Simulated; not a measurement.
# FeHo6Bi2, PBE: a self-consistent calculation at fixed positions

Program: an electronic-structure code (development build), plane waves with its own PAW datasets. The cell matches entry 1531866 of the Crystallography Open Database, at 1.016 times its volume per atom.

## Input

Lengths are in Å, energies in eV and positions fractional. Keys for the starting density, mixing and convergence are left out.

```yaml
crystal:
  lattice:
    - [8.255954, 0.0, 0.0]
    - [-4.127977, 7.14987, 0.0]
    - [0.0, 0.0, 4.181757]
  atoms:
    - { symbol: Fe, position: [0.0, 0.0, 0.5] }
    - { symbol: Ho, position: [0.235, 0.0, 0.0] }
    - { symbol: Ho, position: [0.765, 0.765, 0.0] }
    - { symbol: Ho, position: [0.0, 0.235, 0.0] }
    - { symbol: Ho, position: [0.601, 0.0, 0.5] }
    - { symbol: Ho, position: [0.399, 0.399, 0.5] }
    - { symbol: Ho, position: [0.0, 0.601, 0.5] }
    - { symbol: Bi, position: [0.3333, 0.6667, 0.0] }
    - { symbol: Bi, position: [0.6667, 0.3333, 0.0] }
kpoints:
  mp_grid: { grid: [3, 3, 4], shift: [0.0, 0.0, 0.0] }
magnetization:
  spin_polarized: false
scf:
  occupations: { method: fermi_dirac }
  lower_state_search: "off"
hamiltonian:
  pseudopotentials: { kind: paw }
  xc: pbe
basis:
  ecutwfc: 420
```

## Result

- Free energy: -97179.3908 eV per cell, -10797.7101 eV per atom (its zero depends on the PAW datasets)
- Energy extrapolated to zero smearing: -97177.3847 eV per cell
- Valence electrons: 172
- k-points at the start of the run: 12
- Spin: not polarised

Electrons near each atom are the smooth valence density's integral over a sphere (radii in Å: Fe 1.40, Ho 1.40, Bi 1.40). The spheres may overlap, only waves up to 11 Å⁻¹ are summed, and the values aren't ionic charges.

| Atom | Electrons |
|---|---|
| Fe 1 | 15.57 |
| Ho 2 | 19.02 |
| Ho 3 | 19.02 |
| Ho 4 | 19.02 |
| Ho 5 | 18.95 |
| Ho 6 | 18.95 |
| Ho 7 | 18.95 |
| Bi 8 | 13.08 |
| Bi 9 | 13.08 |

Long-wave Fourier components of the smooth valence density, as its integral over the cell times exp(-iG·r), in electrons:

| h k l | d, Å | Re | Im |
|---|---|---|---|
| 0 1 0 | 7.150 | 12.9 | 0.00 |
| 1 0 0 | 7.150 | 12.9 | 0.00 |
| 1 -1 0 | 7.150 | 12.9 | 0.00 |
| 0 0 1 | 4.182 | 7.77 | 0.00 |
| 1 1 0 | 4.128 | 0.24 | 5.48 |
| 1 -2 0 | 4.128 | 0.24 | 5.48 |
| 2 -1 0 | 4.128 | 0.24 | -5.48 |
| 0 1 1 | 3.610 | 5.17 | 0.00 |
| 0 1 -1 | 3.610 | 5.17 | 0.00 |
| 1 0 1 | 3.610 | 5.17 | 0.00 |
| 1 0 -1 | 3.610 | 5.17 | 0.00 |
| 1 -1 1 | 3.610 | 5.16 | 0.00 |
| 1 -1 -1 | 3.610 | 5.16 | 0.00 |
| 0 2 0 | 3.575 | 12.6 | 0.00 |

This state isn't known to be the ground state.
